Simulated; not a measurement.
# Ca2Tl2H2Sn6, a composed functional: a self-consistent calculation at fixed positions

Program: an electronic-structure code (development build), plane waves with its own PAW datasets. The cell is a stack of two films. It was generated, and needn't be a real material.

## Input

Lengths are in Å, energies in eV and positions fractional. Keys for the starting density, mixing and convergence are left out.

```yaml
crystal:
  lattice:
    - [4.075992, -0.005439, -0.00195]
    - [-0.005439, 4.073024, -0.009016]
    - [-0.007909, -0.036572, 16.46762]
  atoms:
    - { symbol: Ca, position: [0.289081, 0.057092, 0.049215] }
    - { symbol: Ca, position: [0.259217, 0.046729, 0.266568] }
    - { symbol: Tl, position: [0.682453, 0.601358, 0.150281] }
    - { symbol: Tl, position: [0.651904, 0.576814, 0.368227] }
    - { symbol: H, position: [0.444438, 0.302108, 0.488717] }
    - { symbol: H, position: [0.475764, 0.292929, 0.779279] }
    - { symbol: Sn, position: [0.975912, 0.76713, 0.4974] }
    - { symbol: Sn, position: [0.945565, 0.772433, 0.77451] }
    - { symbol: Sn, position: [0.4745, 0.751372, 0.632968] }
    - { symbol: Sn, position: [0.492089, 0.705962, 0.92389] }
    - { symbol: Sn, position: [0.951612, 0.259609, 0.640732] }
    - { symbol: Sn, position: [0.962238, 0.277735, 0.932022] }
kpoints:
  mp_grid: { grid: [5, 5, 2], shift: [0.0, 0.0, 0.0] }
magnetization:
  spin_polarized: false
scf:
  occupations: { method: gaussian, width: 0.0211 }
  lower_state_search: "off"
hamiltonian:
  pseudopotentials: { kind: paw }
  xc: { exchange: r2scan, correlation: pbesol }
basis:
  ecutwfc: 500
```

## Result

- Free energy: -62908.1935 eV per cell, -5242.3495 eV per atom (its zero depends on the PAW datasets)
- Energy extrapolated to zero smearing: -62908.1927 eV per cell
- Valence electrons: 132
- k-points at the start of the run: 26
- Spin: not polarised

Electrons near each atom are the smooth valence density's integral over a sphere (radii in Å: Ca 1.40, Tl 1.40, H 0.66, Sn 1.40). The spheres may overlap, only waves up to 11 Å⁻¹ are summed, and the values aren't ionic charges.

| Atom | Electrons |
|---|---|
| Ca 1 | 8.75 |
| Ca 2 | 8.39 |
| Tl 3 | 11.35 |
| Tl 4 | 11.42 |
| H 5 | 0.53 |
| H 6 | 0.54 |
| Sn 7 | 12.21 |
| Sn 8 | 12.15 |
| Sn 9 | 12.38 |
| Sn 10 | 12.48 |
| Sn 11 | 12.37 |
| Sn 12 | 12.52 |

Long-wave Fourier components of the smooth valence density, as its integral over the cell times exp(-iG·r), in electrons:

| h k l | d, Å | Re | Im |
|---|---|---|---|
| 0 0 1 | 16.468 | 1.50 | 14.7 |
| 0 0 2 | 8.234 | 6.58 | -3.20 |
| 0 0 3 | 5.489 | 12.0 | 14.5 |
| 0 0 4 | 4.117 | -11.9 | 14.6 |
| 1 0 0 | 4.076 | 6.08 | 9.74 |
| 0 1 0 | 4.073 | -5.19 | 23.2 |
| 0 1 -1 | 3.958 | 6.45 | -12.3 |
| 1 0 -1 | 3.958 | -5.55 | -21.1 |
| 1 0 1 | 3.956 | -9.23 | 9.82 |
| 0 1 1 | 3.950 | -1.91 | -8.30 |
| 0 1 -2 | 3.657 | 2.01 | 4.32 |
| 1 0 -2 | 3.654 | 4.04 | -4.35 |
| 1 0 2 | 3.651 | -1.55 | -1.28 |
| 0 1 2 | 3.644 | -4.08 | -7.21 |

This state isn't known to be the ground state.
